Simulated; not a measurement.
# ReO6Sr2Pb, r2SCAN with spin-orbit coupling: a self-consistent calculation at fixed positions

Program: an electronic-structure code (development build), plane waves with its own PAW datasets. The cell is a known structure type with other elements put in, at an estimated volume. It was generated, and needn't be a real material.

## Input

Lengths are in Å, energies in eV and positions fractional. Keys for the starting density, mixing and convergence are left out.

```yaml
crystal:
  lattice:
    - [0.0, 5.720204, 0.0]
    - [5.720204, 0.0, 0.0]
    - [2.860102, 2.860102, -4.104324]
  atoms:
    - { symbol: Re, position: [0.5, 0.5, 0.0] }
    - { symbol: O, position: [0.257, 0.257, 0.486] }
    - { symbol: O, position: [0.743, 0.743, 0.514] }
    - { symbol: O, position: [0.2238, 0.2934, 0.0] }
    - { symbol: O, position: [0.2934, 0.7762, 0.0] }
    - { symbol: O, position: [0.7762, 0.7066, 0.0] }
    - { symbol: O, position: [0.7066, 0.2238, 0.0] }
    - { symbol: Sr, position: [0.75, 0.25, 0.5] }
    - { symbol: Sr, position: [0.25, 0.75, 0.5] }
    - { symbol: Pb, position: [0.0, 0.0, 0.0] }
kpoints:
  mp_grid: { grid: [4, 4, 5], shift: [0.5, 0.5, 0.0] }
magnetization:
  noncollinear: true
  spin_orbit: true
scf:
  occupations: { method: methfessel_paxton, width: 0.0214 }
hamiltonian:
  pseudopotentials: { kind: paw_fr }
  xc: r2scan
basis:
  ecutwfc: 500
```

## Result

- Free energy: -33260.2853 eV per cell, -3326.0285 eV per atom (its zero depends on the PAW datasets)
- Energy extrapolated to zero smearing: -33260.2854 eV per cell
- Valence electrons: 85
- k-points at the start of the run: 40
- Spin: spinor wavefunctions, with every site's spin moment under 0.01 μB

Electrons near each atom are the smooth valence density's integral over a sphere (radii in Å: Re 1.40, O 0.95, Sr 1.40, Pb 1.40). The spheres may overlap, only waves up to 11 Å⁻¹ are summed, and the values aren't ionic charges.

| Atom | Electrons |
|---|---|
| Re 1 | 14.29 |
| O 2 | 5.76 |
| O 3 | 5.76 |
| O 4 | 5.77 |
| O 5 | 5.77 |
| O 6 | 5.77 |
| O 7 | 5.77 |
| Sr 8 | 7.99 |
| Sr 9 | 7.99 |
| Pb 10 | 12.48 |

Long-wave Fourier components of the smooth valence density, as its integral over the cell times exp(-iG·r), in electrons:

| h k l | d, Å | Re | Im |
|---|---|---|---|
| 0 1 0 | 4.693 | -2.53 | 0.00 |
| 0 1 1 | 4.693 | -2.53 | 0.00 |
| 1 0 0 | 4.693 | -2.53 | 0.00 |
| 1 0 1 | 4.693 | -2.53 | 0.00 |
| 0 0 1 | 4.104 | 18.1 | 0.00 |
| 1 1 1 | 4.045 | 17.0 | 0.00 |
| 1 -1 0 | 4.045 | 17.0 | 0.00 |
| 1 1 0 | 2.881 | 14.1 | 0.00 |
| 1 1 2 | 2.881 | 14.1 | 0.00 |
| 1 -1 1 | 2.881 | 14.1 | 0.00 |
| 1 -1 -1 | 2.881 | 14.1 | 0.00 |
| 0 2 1 | 2.860 | 16.5 | 0.00 |
| 2 0 1 | 2.860 | 16.5 | 0.00 |
| 0 1 2 | 2.468 | -0.24 | 0.00 |

A later search on this cell and these settings reached a lower state, so the state above isn't the ground state.
